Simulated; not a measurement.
# GeH4, r2SCAN: a self-consistent calculation at fixed positions

Program: an electronic-structure code (development build), plane waves with its own PAW datasets. The system is an isolated atom, molecule or cluster in a periodic box.

## Input

Lengths are in Å, energies in eV and positions fractional. Keys for the starting density, mixing and convergence are left out.

```yaml
crystal:
  lattice:
    - [12.503665, 0.0, 0.0]
    - [0.0, 12.38714, 0.0]
    - [0.0, 0.0, 12.290081]
  atoms:
    - { symbol: Ge, position: [0.509538306, 0.475990803, 0.529458653] }
    - { symbol: H, position: [0.405768104, 0.461830737, 0.587180238] }
    - { symbol: H, position: [0.539146994, 0.59041485, 0.514854435] }
    - { symbol: H, position: [0.594231896, 0.40958515, 0.577814224] }
    - { symbol: H, position: [0.484834985, 0.432070851, 0.412819762] }
kpoints:
  mp_grid: { grid: [1, 1, 1], shift: [0.0, 0.0, 0.0] }
magnetization:
  spin_polarized: false
scf:
  occupations: { method: fixed }
  lower_state_search: "off"
hamiltonian:
  pseudopotentials: { kind: paw }
  xc: r2scan
basis:
  ecutwfc: 500
```

## Result

- Free energy: -4366.0315 eV per cell, -873.2063 eV per atom (its zero depends on the PAW datasets)
- Valence electrons: 18
- k-points at the start of the run: 1
- Spin: not polarised

Electrons near each atom are the smooth valence density's integral over a sphere (radii in Å: Ge 1.40, H 0.66). The spheres may overlap, only waves up to 11 Å⁻¹ are summed, and the values aren't ionic charges.

| Atom | Electrons |
|---|---|
| Ge 1 | 13.72 |
| H 2 | 0.72 |
| H 3 | 0.72 |
| H 4 | 0.73 |
| H 5 | 0.68 |

Long-wave Fourier components of the smooth valence density, as its integral over the cell times exp(-iG·r), in electrons:

| h k l | d, Å | Re | Im |
|---|---|---|---|
| 1 0 0 | 12.504 | -17.1 | 0.95 |
| 0 1 0 | 12.387 | -16.9 | -2.70 |
| 0 0 1 | 12.290 | -16.9 | 3.03 |
| 1 1 0 | 8.800 | 16.3 | 1.70 |
| 1 -1 0 | 8.800 | 16.1 | -3.32 |
| 1 0 1 | 8.765 | 15.9 | -3.72 |
| 1 0 -1 | 8.765 | 16.3 | 1.84 |
| 0 1 1 | 8.725 | 16.4 | -0.43 |
| 0 1 -1 | 8.725 | 15.4 | 5.31 |
| 1 1 1 | 7.155 | -15.6 | 1.29 |
| 1 1 -1 | 7.155 | -15.1 | -4.21 |
| 1 -1 1 | 7.155 | -14.6 | 5.64 |
| 1 -1 -1 | 7.155 | -15.7 | 0.54 |
| 2 0 0 | 6.252 | 14.9 | -1.75 |

This state isn't known to be the ground state.
